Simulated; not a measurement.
# Cr2F8, r2SCAN: a self-consistent calculation at fixed positions

Program: an electronic-structure code (development build), plane waves with its own PAW datasets. The cell is a known structure type with other elements put in, at an estimated volume. It was generated, and needn't be a real material.

## Input

Lengths are in Å, energies in eV and positions fractional. Keys for the starting density, mixing and convergence are left out.

```yaml
crystal:
  lattice:
    - [0.0, 4.02451, 0.0]
    - [8.04902, 0.0, 0.0]
    - [2.012255, 2.012255, -4.00477]
  atoms:
    - { symbol: Cr, position: [0.0, 0.0, 0.0], spin: 3.0 }
    - { symbol: Cr, position: [0.0, 0.5, 0.0], spin: -3.0 }
    - { symbol: F, position: [0.5, 0.0, 0.0] }
    - { symbol: F, position: [0.5, 0.5, 0.0] }
    - { symbol: F, position: [0.0, 0.25, 0.0] }
    - { symbol: F, position: [0.0, 0.75, 0.0] }
    - { symbol: F, position: [0.2277, 0.11385, 0.5446] }
    - { symbol: F, position: [0.2277, 0.61385, 0.5446] }
    - { symbol: F, position: [0.7723, 0.38615, 0.4554] }
    - { symbol: F, position: [0.7723, 0.88615, 0.4554] }
kpoints:
  mp_grid: { grid: [5, 3, 5], shift: [0.0, 0.0, 0.0] }
magnetization:
  spin_polarized: true
scf:
  occupations: { method: fermi_dirac, width: 0.012 }
hamiltonian:
  pseudopotentials: { kind: paw }
  xc: r2scan
basis:
  ecutwfc: 500
```

## Result

- Free energy: -13245.2695 eV per cell, -1324.5270 eV per atom (its zero depends on the PAW datasets)
- Energy extrapolated to zero smearing: -13245.2695 eV per cell
- Valence electrons: 84
- k-points at the start of the run: 24
- Spin: collinear
- Total spin moment of the cell: about 0.0 μB

Electrons near each atom are the smooth valence density's integral over a sphere (radii in Å: Cr 1.40, F 0.96). The spheres may overlap, only waves up to 11 Å⁻¹ are summed, and the values aren't ionic charges. The spin moments are the program's own, from other spheres that don't overlap.

| Atom | Electrons | Spin moment, μB |
|---|---|---|
| Cr 1 | 13.83 | 1.75 |
| Cr 2 | 13.83 | -1.75 |
| F 3 | 6.69 | 0.00 |
| F 4 | 6.69 | 0.00 |
| F 5 | 6.71 | 0.00 |
| F 6 | 6.71 | 0.00 |
| F 7 | 6.64 | -0.08 |
| F 8 | 6.64 | 0.08 |
| F 9 | 6.64 | 0.08 |
| F 10 | 6.64 | -0.08 |

Long-wave Fourier components of the smooth valence density, as the integral over the cell of the density times exp(-iG·r), in electrons:

| h k l | d, Å | Re | Im |
|---|---|---|---|
| 0 0 1 | 4.005 | 21.8 | 0.00 |
| 0 2 0 | 3.596 | 23.1 | 0.00 |
| 0 2 1 | 3.596 | 23.1 | 0.00 |
| 1 0 0 | 3.596 | 23.3 | 0.00 |
| 1 0 1 | 3.596 | 23.3 | 0.00 |
| 1 2 1 | 2.846 | 17.4 | 0.00 |
| 1 -2 0 | 2.846 | 17.4 | 0.00 |
| 1 2 0 | 2.320 | -20.8 | 0.00 |
| 1 2 2 | 2.320 | -20.8 | 0.00 |
| 1 -2 1 | 2.320 | -20.8 | 0.00 |
| 1 -2 -1 | 2.320 | -20.8 | 0.00 |
| 0 2 2 | 2.225 | 7.05 | 0.00 |
| 0 2 -1 | 2.225 | 7.05 | 0.00 |
| 1 0 2 | 2.225 | 7.09 | 0.00 |

This state isn't known to be the ground state.
